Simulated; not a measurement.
# Co3GdB2, PBE +U: a self-consistent calculation at fixed positions

Program: an electronic-structure code (development build), plane waves with its own PAW datasets. The cell matches entry 1511012 of the Crystallography Open Database, at 0.981 times its volume per atom.

## Input

Lengths are in Å, energies in eV and positions fractional. Keys for the starting density, mixing and convergence are left out.

```yaml
crystal:
  lattice:
    - [5.02739042, 0.0, 0.0]
    - [-2.51369521, 4.35384531, 0.0]
    - [0.0, 0.0, 3.00013672]
  atoms:
    - { symbol: Co, position: [0.5, 0.0, 0.5], spin: 3.0 }
    - { symbol: Co, position: [0.5, 0.5, 0.5], spin: 3.0 }
    - { symbol: Co, position: [0.0, 0.5, 0.5], spin: -3.0 }
    - { symbol: Gd, position: [0.0, 0.0, 0.0], spin: -7.0 }
    - { symbol: B, position: [0.3333, 0.6667, 0.0] }
    - { symbol: B, position: [0.6666, 0.3333, 0.0] }
kpoints:
  mp_grid: { grid: [4, 4, 6], shift: [0.0, 0.0, 0.0] }
magnetization:
  spin_polarized: true
scf:
  occupations: { method: tetrahedron }
hamiltonian:
  pseudopotentials: { kind: paw }
  xc: pbe
  hubbard:
    projectors: all-electron-ortho-atomic
    sites: [{ species: Co, l: d, u: 5.57, j: 0.62 }]
basis:
  ecutwfc: 420
```

## Result

- Free energy: -25015.1228 eV per cell, -4169.1871 eV per atom (its zero depends on the PAW datasets)
- Valence electrons: 75
- k-points at the start of the run: 40
- Spin: collinear
- Total spin moment of the cell: about -6.2 μB

Electrons near each atom are the smooth valence density's integral over a sphere (radii in Å: Co 1.39, Gd 1.40, B 1.15). The spheres may overlap, only waves up to 11 Å⁻¹ are summed, and the values aren't ionic charges. The spin moments are the program's own, from other spheres that don't overlap.

| Atom | Electrons | Spin moment, μB |
|---|---|---|
| Co 1 | 17.36 | 1.42 |
| Co 2 | 17.36 | 1.42 |
| Co 3 | 17.34 | -1.52 |
| Gd 4 | 15.90 | -7.10 |
| B 5 | 3.03 | -0.03 |
| B 6 | 3.03 | -0.03 |

Long-wave Fourier components of the smooth valence density, as its integral over the cell times exp(-iG·r), in electrons:

| h k l | d, Å | Re | Im |
|---|---|---|---|
| 1 0 0 | 4.354 | -3.19 | 0.00 |
| 1 -1 0 | 4.354 | -3.18 | 0.00 |
| 0 1 0 | 4.354 | -3.18 | 0.00 |
| 0 0 1 | 3.000 | -24.5 | 0.00 |
| 2 -1 0 | 2.514 | -0.76 | 0.00 |
| 1 1 0 | 2.514 | -0.76 | 0.00 |
| 1 -2 0 | 2.514 | -0.76 | 0.00 |
| 1 0 1 | 2.470 | 18.9 | 0.00 |
| 1 0 -1 | 2.470 | 18.9 | 0.00 |
| 1 -1 1 | 2.470 | 18.8 | 0.00 |
| 1 -1 -1 | 2.470 | 18.8 | 0.00 |
| 0 1 1 | 2.470 | 18.8 | 0.00 |
| 0 1 -1 | 2.470 | 18.8 | 0.00 |
| 2 0 0 | 2.177 | 37.4 | 0.00 |

This state isn't known to be the ground state.
